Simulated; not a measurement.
# Mn2S2, PBE with spin-orbit coupling: a self-consistent calculation at fixed positions

Program: an electronic-structure code (development build), plane waves with its own PAW datasets. The cell is strained, with displaced atoms. It was generated, and needn't be a real material.

## Input

Lengths are in Å, energies in eV and positions fractional. Keys for the starting density, mixing and convergence are left out.

```yaml
crystal:
  lattice:
    - [-2.464374, -0.049717, 2.625209]
    - [2.518055, -0.011269, 2.67889]
    - [0.038449, 5.120928, -0.060986]
  atoms:
    - { symbol: Mn, position: [0.953376, 0.964692, 0.007414], spin: 4.5, spin_axis: [0.00751, 0.9999, -0.01191] }
    - { symbol: Mn, position: [0.510821, 0.499574, 0.494764], spin: -4.5, spin_axis: [0.00751, 0.9999, -0.01191] }
    - { symbol: S, position: [0.038523, 0.964003, 0.489377] }
    - { symbol: S, position: [0.523593, 0.506763, 0.011757] }
kpoints:
  mp_grid: { grid: [5, 5, 4], shift: [0.0, 0.5, 0.5] }
magnetization:
  noncollinear: true
  spin_orbit: true
scf:
  occupations: { method: fermi_dirac }
hamiltonian:
  pseudopotentials: { kind: paw_fr }
  xc: pbe
basis:
  ecutwfc: 420
```

## Result

- Free energy: -9603.8814 eV per cell, -2400.9703 eV per atom (its zero depends on the PAW datasets)
- Energy extrapolated to zero smearing: -9603.8540 eV per cell
- Valence electrons: 42
- k-points at the start of the run: 100
- Spin: spinor wavefunctions
- Total spin moment of the cell: about (0.0, 0.0, 0.0) μB

Electrons near each atom are the smooth valence density's integral over a sphere (radii in Å: Mn 1.40, S 1.32). The spheres may overlap, only waves up to 11 Å⁻¹ are summed, and the values aren't ionic charges. The spin moments are the program's own, under a smooth weight round each atom that overlaps its neighbours', so an atom can show some of a neighbour's spin and they needn't add up to the total.

| Atom | Electrons | Spin moment (x, y, z), μB |
|---|---|---|
| Mn 1 | 14.13 | 0.04, 3.85, -0.05 |
| Mn 2 | 14.09 | -0.03, -3.85, 0.05 |
| S 3 | 5.48 | 0.00, -0.09, 0.00 |
| S 4 | 5.50 | 0.00, 0.11, 0.00 |

Long-wave Fourier components of the smooth valence density, as its integral over the cell times exp(-iG·r), in electrons:

| h k l | d, Å | Re | Im |
|---|---|---|---|
| 0 0 1 | 5.119 | -0.01 | -1.68 |
| 0 1 0 | 3.669 | -0.37 | 3.46 |
| 1 0 0 | 3.593 | -0.52 | 3.74 |
| 0 1 -1 | 2.989 | 15.0 | 1.91 |
| 1 0 -1 | 2.979 | 14.8 | 3.45 |
| 0 1 1 | 2.975 | 15.3 | 1.70 |
| 1 0 1 | 2.904 | 15.0 | 3.16 |
| 1 1 0 | 2.651 | 21.9 | 3.67 |
| 0 0 2 | 2.560 | 22.3 | -0.28 |
| 1 -1 0 | 2.491 | 21.5 | -0.95 |
| 1 1 -1 | 2.377 | -1.33 | 5.55 |
| 1 1 1 | 2.332 | -0.99 | 3.73 |
| 1 -1 -1 | 2.253 | 0.19 | 2.50 |
| 1 -1 1 | 2.226 | 0.09 | 0.74 |

This state isn't known to be the ground state.
